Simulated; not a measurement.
# Al2O6Cl2K2Cu2, PBE: a self-consistent calculation at fixed positions

Program: an electronic-structure code (development build), plane waves with its own PAW datasets. The cell is a stack of two films. It was generated, and needn't be a real material.

## Input

Lengths are in Å, energies in eV and positions fractional. Keys for the starting density, mixing and convergence are left out.

```yaml
crystal:
  lattice:
    - [3.813206, -0.04682, 0.041266]
    - [0.076705, -6.559745, 0.154283]
    - [0.102454, -0.233812, 9.682597]
  atoms:
    - { symbol: Al, position: [0.508394, 0.77922, 0.087835] }
    - { symbol: Al, position: [0.999576, 0.559445, 0.298287] }
    - { symbol: O, position: [0.553135, 0.59695, 0.278277] }
    - { symbol: O, position: [0.948862, 0.71542, 0.114915] }
    - { symbol: Cl, position: [0.489267, 0.965297, 0.283156] }
    - { symbol: Cl, position: [0.959319, 0.356708, 0.075693] }
    - { symbol: K, position: [0.705753, 0.85169, 0.495486] }
    - { symbol: K, position: [0.245849, 0.374224, 0.577973] }
    - { symbol: Cu, position: [0.681921, 0.889901, 0.813731], spin: 1.0 }
    - { symbol: Cu, position: [0.681825, 0.386395, 0.815341], spin: -1.0 }
    - { symbol: O, position: [0.791347, 0.097195, 0.694291] }
    - { symbol: O, position: [0.647899, 0.595336, 0.926656] }
    - { symbol: O, position: [0.706383, 0.065823, 0.915017] }
    - { symbol: O, position: [0.690794, 0.631952, 0.697963] }
kpoints:
  mp_grid: { grid: [5, 3, 2], shift: [0.0, 0.0, 0.0] }
magnetization:
  spin_polarized: true
scf:
  occupations: { method: fermi_dirac }
hamiltonian:
  pseudopotentials: { kind: paw }
  xc: pbe
basis:
  ecutwfc: 420
```

## Result

- Free energy: -22957.2760 eV per cell, -1639.8054 eV per atom (its zero depends on the PAW datasets)
- Energy extrapolated to zero smearing: -22957.1699 eV per cell
- Valence electrons: 112
- k-points at the start of the run: 16
- Spin: collinear
- Total spin moment of the cell: about -0.8 μB

Electrons near each atom are the smooth valence density's integral over a sphere (radii in Å: Al 1.40, O 0.95, Cl 1.28, K 1.40, Cu 1.40). The spheres may overlap, only waves up to 11 Å⁻¹ are summed, and the values aren't ionic charges. The spin moments are the program's own, from other spheres that don't overlap.

| Atom | Electrons | Spin moment, μB |
|---|---|---|
| Al 1 | 2.70 | 0.00 |
| Al 2 | 2.71 | 0.03 |
| O 3 | 5.72 | 0.08 |
| O 4 | 5.72 | -0.12 |
| Cl 5 | 6.37 | -0.01 |
| Cl 6 | 6.07 | -0.32 |
| K 7 | 8.14 | 0.00 |
| K 8 | 7.88 | 0.02 |
| Cu 9 | 20.09 | 0.00 |
| Cu 10 | 18.84 | -0.12 |
| O 11 | 5.54 | -0.02 |
| O 12 | 5.56 | -0.26 |
| O 13 | 5.70 | -0.06 |
| O 14 | 5.54 | -0.14 |

Long-wave Fourier components of the smooth valence density, as its integral over the cell times exp(-iG·r), in electrons:

| h k l | d, Å | Re | Im |
|---|---|---|---|
| 0 0 1 | 9.673 | 14.6 | 31.3 |
| 0 1 0 | 6.553 | -4.43 | 10.3 |
| 0 1 1 | 5.548 | 5.33 | 1.26 |
| 0 1 -1 | 5.310 | -12.5 | -2.23 |
| 0 0 2 | 4.836 | -22.1 | 15.0 |
| 0 1 2 | 3.982 | -3.77 | 4.69 |
| 1 0 0 | 3.812 | -19.7 | 51.1 |
| 0 1 -2 | 3.806 | 1.41 | -9.46 |
| 1 0 1 | 3.571 | -31.8 | 6.32 |
| 1 0 -1 | 3.522 | 33.7 | 27.1 |
| 1 1 0 | 3.329 | -12.5 | 0.00 |
| 0 2 0 | 3.276 | 9.40 | 21.9 |
| 1 -1 0 | 3.262 | 8.66 | 12.8 |
| 0 0 3 | 3.224 | -21.9 | -1.64 |

This state isn't known to be the ground state.
